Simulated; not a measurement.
# Ba2BiLuO6, PBE: a self-consistent calculation at fixed positions

Program: an electronic-structure code (development build), plane waves with its own PAW datasets. The cell is a known structure type with other elements put in, at an estimated volume. It was generated, and needn't be a real material.

## Input

Lengths are in Å, energies in eV and positions fractional. Keys for the starting density, mixing and convergence are left out.

```yaml
crystal:
  lattice:
    - [0.0, 4.301439, 4.301439]
    - [4.301439, 0.0, 4.301439]
    - [4.301439, 4.301439, 0.0]
  atoms:
    - { symbol: Ba, position: [0.25, 0.25, 0.25] }
    - { symbol: Ba, position: [0.75, 0.75, 0.75] }
    - { symbol: Bi, position: [0.0, 0.0, 0.0] }
    - { symbol: Lu, position: [0.5, 0.5, 0.5] }
    - { symbol: O, position: [0.754, 0.246, 0.246] }
    - { symbol: O, position: [0.246, 0.754, 0.246] }
    - { symbol: O, position: [0.246, 0.754, 0.754] }
    - { symbol: O, position: [0.754, 0.246, 0.754] }
    - { symbol: O, position: [0.246, 0.246, 0.754] }
    - { symbol: O, position: [0.754, 0.754, 0.246] }
kpoints:
  mp_grid: { grid: [4, 4, 4], shift: [0.0, 0.0, 0.0] }
magnetization:
  spin_polarized: false
scf:
  occupations: { method: fermi_dirac, width: 0.058 }
  lower_state_search: "off"
hamiltonian:
  pseudopotentials: { kind: paw }
  xc: pbe
basis:
  ecutwfc: 420
```

## Result

- Free energy: -42441.8638 eV per cell, -4244.1864 eV per atom (its zero depends on the PAW datasets)
- Energy extrapolated to zero smearing: -42441.8638 eV per cell
- Valence electrons: 96
- k-points at the start of the run: 8
- Spin: not polarised

Electrons near each atom are the smooth valence density's integral over a sphere (radii in Å: Ba 1.40, Bi 1.40, Lu 1.40, O 0.95). The spheres may overlap, only waves up to 11 Å⁻¹ are summed, and the values aren't ionic charges.

| Atom | Electrons |
|---|---|
| Ba 1 | 7.34 |
| Ba 2 | 7.34 |
| Bi 3 | 13.14 |
| Lu 4 | 23.22 |
| O 5 | 5.67 |
| O 6 | 5.67 |
| O 7 | 5.67 |
| O 8 | 5.67 |
| O 9 | 5.67 |
| O 10 | 5.67 |

Long-wave Fourier components of the smooth valence density, as its integral over the cell times exp(-iG·r), in electrons:

| h k l | d, Å | Re | Im |
|---|---|---|---|
| 0 0 1 | 4.967 | -9.09 | 0.00 |
| 0 1 0 | 4.967 | -9.09 | 0.00 |
| 1 0 0 | 4.967 | -9.09 | 0.00 |
| 1 1 1 | 4.967 | -9.09 | 0.00 |
| 0 1 1 | 4.301 | 30.1 | 0.00 |
| 1 0 1 | 4.301 | 30.1 | 0.00 |
| 1 1 0 | 4.301 | 30.1 | 0.00 |
| 0 1 -1 | 3.042 | 23.1 | 0.00 |
| 1 0 -1 | 3.042 | 23.1 | 0.00 |
| 1 1 2 | 3.042 | 23.1 | 0.00 |
| 1 2 1 | 3.042 | 23.1 | 0.00 |
| 1 -1 0 | 3.042 | 23.1 | 0.00 |
| 2 1 1 | 3.042 | 23.1 | 0.00 |
| 1 1 -1 | 2.594 | -9.30 | 0.00 |

This state isn't known to be the ground state.
